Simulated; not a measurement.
# RbWSe2, r2SCAN: a self-consistent calculation at fixed positions

Program: an electronic-structure code (development build), plane waves with its own PAW datasets. The cell is a known structure type with other elements put in, at an estimated volume. It was generated, and needn't be a real material.

## Input

Lengths are in Å, energies in eV and positions fractional. Keys for the starting density, mixing and convergence are left out.

```yaml
crystal:
  lattice:
    - [1.968451, 3.409456, 0.0]
    - [-1.968451, 3.409456, 0.0]
    - [0.0, -2.272967, 7.762991]
  atoms:
    - { symbol: Rb, position: [0.0, 0.0, 0.0] }
    - { symbol: W, position: [0.5, 0.5, 0.5] }
    - { symbol: Se, position: [0.22811, 0.22811, 0.68433] }
    - { symbol: Se, position: [0.77189, 0.77189, 0.31567] }
kpoints:
  mp_grid: { grid: [5, 5, 3], shift: [0.5, 0.5, 0.0] }
magnetization:
  spin_polarized: false
scf:
  occupations: { method: fermi_dirac }
  lower_state_search: "off"
hamiltonian:
  pseudopotentials: { kind: paw }
  xc: r2scan
basis:
  ecutwfc: 500
```

## Result

- Free energy: -24632.9177 eV per cell, -6158.2294 eV per atom (its zero depends on the PAW datasets)
- Energy extrapolated to zero smearing: -24632.8450 eV per cell
- Valence electrons: 55
- k-points at the start of the run: 24
- Spin: not polarised

Electrons near each atom are the smooth valence density's integral over a sphere (radii in Å: Rb 1.40, W 1.40, Se 1.40). The spheres may overlap, only waves up to 11 Å⁻¹ are summed, and the values aren't ionic charges.

| Atom | Electrons |
|---|---|
| Rb 1 | 7.50 |
| W 2 | 12.13 |
| Se 3 | 15.15 |
| Se 4 | 15.15 |

Long-wave Fourier components of the smooth valence density, as its integral over the cell times exp(-iG·r), in electrons:

| h k l | d, Å | Re | Im |
|---|---|---|---|
| 0 0 1 | 7.763 | -16.9 | 0.00 |
| 0 0 2 | 3.881 | -2.59 | 0.00 |
| 0 1 0 | 3.373 | -0.27 | 0.00 |
| 1 1 -1 | 3.373 | -0.27 | 0.00 |
| 1 0 0 | 3.373 | -0.27 | 0.00 |
| 0 1 -1 | 3.272 | -9.55 | 0.00 |
| 1 1 0 | 3.272 | -9.55 | 0.00 |
| 1 0 -1 | 3.272 | -9.55 | 0.00 |
| 0 1 1 | 2.942 | 29.6 | 0.00 |
| 1 1 -2 | 2.942 | 29.6 | 0.00 |
| 1 0 1 | 2.942 | 29.6 | 0.00 |
| 0 1 -2 | 2.751 | 10.1 | 0.00 |
| 1 1 1 | 2.751 | 10.1 | 0.00 |
| 1 0 -2 | 2.751 | 10.1 | 0.00 |

This state isn't known to be the ground state.
